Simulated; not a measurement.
# Ni2H2Bi, a composed functional: a self-consistent calculation at fixed positions

Program: an electronic-structure code (development build), plane waves with its own PAW datasets. The cell is a known structure type with other elements put in, at an estimated volume. It was generated, and needn't be a real material.

## Input

Lengths are in Å, energies in eV and positions fractional. Keys for the starting density, mixing and convergence are left out.

```yaml
crystal:
  lattice:
    - [3.948556, 0.0, 0.0]
    - [-1.974278, 3.419551, 0.0]
    - [0.0, 0.0, 4.0312]
  atoms:
    - { symbol: Ni, position: [0.3333, 0.6667, 0.5] }
    - { symbol: Ni, position: [0.6666, 0.3333, 0.5] }
    - { symbol: H, position: [0.6667, 0.3333, 0.0] }
    - { symbol: H, position: [0.3334, 0.6667, 0.0] }
    - { symbol: Bi, position: [0.0, 0.0, 0.0] }
kpoints:
  mp_grid: { grid: [3, 3, 3], shift: [0, 0, 0] }
magnetization:
  spin_polarized: false
scf:
  occupations: { method: fermi_dirac }
hamiltonian:
  pseudopotentials: { kind: paw }
  xc: { exchange: pbe, correlation: pbe, exx: { coeff: 0.1 } }
basis:
  ecutwfc: 420
```

## Result

The hybrid ran on the mesh above. Its free energy and density were then corrected to a 5×5×5 mesh, by adding the change that a PBE run showed between the two meshes.

- Free energy: -24103.5580 eV per cell, -4820.7116 eV per atom (its zero depends on the PAW datasets)
- Valence electrons: 53
- k-points at the start of the run: 8
- Spin: not polarised

Electrons near each atom are the smooth valence density's integral over a sphere (radii in Å: Ni 1.38, H 0.66, Bi 1.40). The spheres may overlap, only waves up to 11 Å⁻¹ are summed, and the values aren't ionic charges.

| Atom | Electrons |
|---|---|
| Ni 1 | 17.75 |
| Ni 2 | 17.75 |
| H 3 | 0.61 |
| H 4 | 0.61 |
| Bi 5 | 12.79 |

Long-wave Fourier components of the smooth valence density, as its integral over the cell times exp(-iG·r), in electrons:

| h k l | d, Å | Re | Im |
|---|---|---|---|
| 0 0 1 | 4.031 | -18.8 | 0.00 |
| 0 1 0 | 3.420 | -6.23 | 0.00 |
| 1 0 0 | 3.420 | -6.24 | 0.00 |
| 1 -1 0 | 3.420 | -6.24 | 0.00 |
| 0 1 1 | 2.608 | 18.7 | 0.00 |
| 0 1 -1 | 2.608 | 18.7 | 0.00 |
| 1 0 1 | 2.608 | 18.7 | 0.00 |
| 1 0 -1 | 2.608 | 18.7 | 0.00 |
| 1 -1 1 | 2.608 | 18.7 | 0.00 |
| 1 -1 -1 | 2.608 | 18.7 | 0.00 |
| 0 0 2 | 2.016 | 26.4 | 0.00 |
| 1 1 0 | 1.974 | 25.9 | 0.01 |
| 1 -2 0 | 1.974 | 25.9 | 0.01 |
| 2 -1 0 | 1.974 | 25.9 | 0.01 |

This state isn't known to be the ground state.
